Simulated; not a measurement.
# Ni4Pt4Lu4, PBE: a self-consistent calculation at fixed positions

Program: an electronic-structure code (development build), plane waves with its own PAW datasets. The cell is a known structure type with other elements put in, at an estimated volume. It was generated, and needn't be a real material.

## Input

Lengths are in Å, energies in eV and positions fractional. Keys for the starting density, mixing and convergence are left out.

```yaml
crystal:
  lattice:
    - [6.700895, 0.0, 0.0]
    - [0.0, 4.158182, 0.0]
    - [0.0, 0.0, 7.235665]
  atoms:
    - { symbol: Ni, position: [0.1452, 0.25, 0.0688] }
    - { symbol: Ni, position: [0.3548, 0.75, 0.5688] }
    - { symbol: Ni, position: [0.6452, 0.25, 0.4312] }
    - { symbol: Ni, position: [0.8548, 0.75, 0.9312] }
    - { symbol: Pt, position: [0.2848, 0.25, 0.3889] }
    - { symbol: Pt, position: [0.2152, 0.75, 0.8889] }
    - { symbol: Pt, position: [0.7848, 0.25, 0.1111] }
    - { symbol: Pt, position: [0.7152, 0.75, 0.6111] }
    - { symbol: Lu, position: [0.0287, 0.25, 0.6819] }
    - { symbol: Lu, position: [0.4713, 0.75, 0.1819] }
    - { symbol: Lu, position: [0.5287, 0.25, 0.8181] }
    - { symbol: Lu, position: [0.9713, 0.75, 0.3181] }
kpoints:
  mp_grid: { grid: [3, 4, 3], shift: [0.0, 0.0, 0.5] }
magnetization:
  spin_polarized: false
scf:
  occupations: { method: fermi_dirac }
  lower_state_search: "off"
hamiltonian:
  pseudopotentials: { kind: paw }
  xc: pbe
basis:
  ecutwfc: 420
```

## Result

- Free energy: -132389.2186 eV per cell, -11032.4349 eV per atom (its zero depends on the PAW datasets)
- Energy extrapolated to zero smearing: -132389.0512 eV per cell
- Valence electrons: 244
- k-points at the start of the run: 12
- Spin: not polarised

Electrons near each atom are the smooth valence density's integral over a sphere (radii in Å: Ni 1.38, Pt 1.40, Lu 1.40). The spheres may overlap, only waves up to 11 Å⁻¹ are summed, and the values aren't ionic charges.

| Atom | Electrons |
|---|---|
| Ni 1 | 17.92 |
| Ni 2 | 17.92 |
| Ni 3 | 17.92 |
| Ni 4 | 17.92 |
| Pt 5 | 17.28 |
| Pt 6 | 17.28 |
| Pt 7 | 17.28 |
| Pt 8 | 17.28 |
| Lu 9 | 23.00 |
| Lu 10 | 23.00 |
| Lu 11 | 23.00 |
| Lu 12 | 23.00 |

Long-wave Fourier components of the smooth valence density, as its integral over the cell times exp(-iG·r), in electrons:

| h k l | d, Å | Re | Im |
|---|---|---|---|
| 1 0 1 | 4.916 | 10.9 | 0.00 |
| 1 0 -1 | 4.916 | 10.9 | 0.00 |
| 0 0 2 | 3.618 | -2.70 | 0.00 |
| 0 1 1 | 3.605 | 11.7 | 0.00 |
| 0 1 -1 | 3.605 | -11.7 | 0.00 |
| 2 0 0 | 3.350 | 10.5 | 0.00 |
| 1 0 2 | 3.183 | 0.71 | 0.00 |
| 1 0 -2 | 3.183 | -0.71 | 0.00 |
| 1 1 1 | 3.175 | -0.73 | 0.00 |
| 1 1 -1 | 3.175 | -0.73 | 0.00 |
| 1 -1 1 | 3.175 | 0.73 | 0.00 |
| 1 -1 -1 | 3.175 | 0.73 | 0.00 |
| 2 0 1 | 3.040 | 11.9 | 0.00 |
| 2 0 -1 | 3.040 | -11.9 | 0.00 |

This state isn't known to be the ground state.
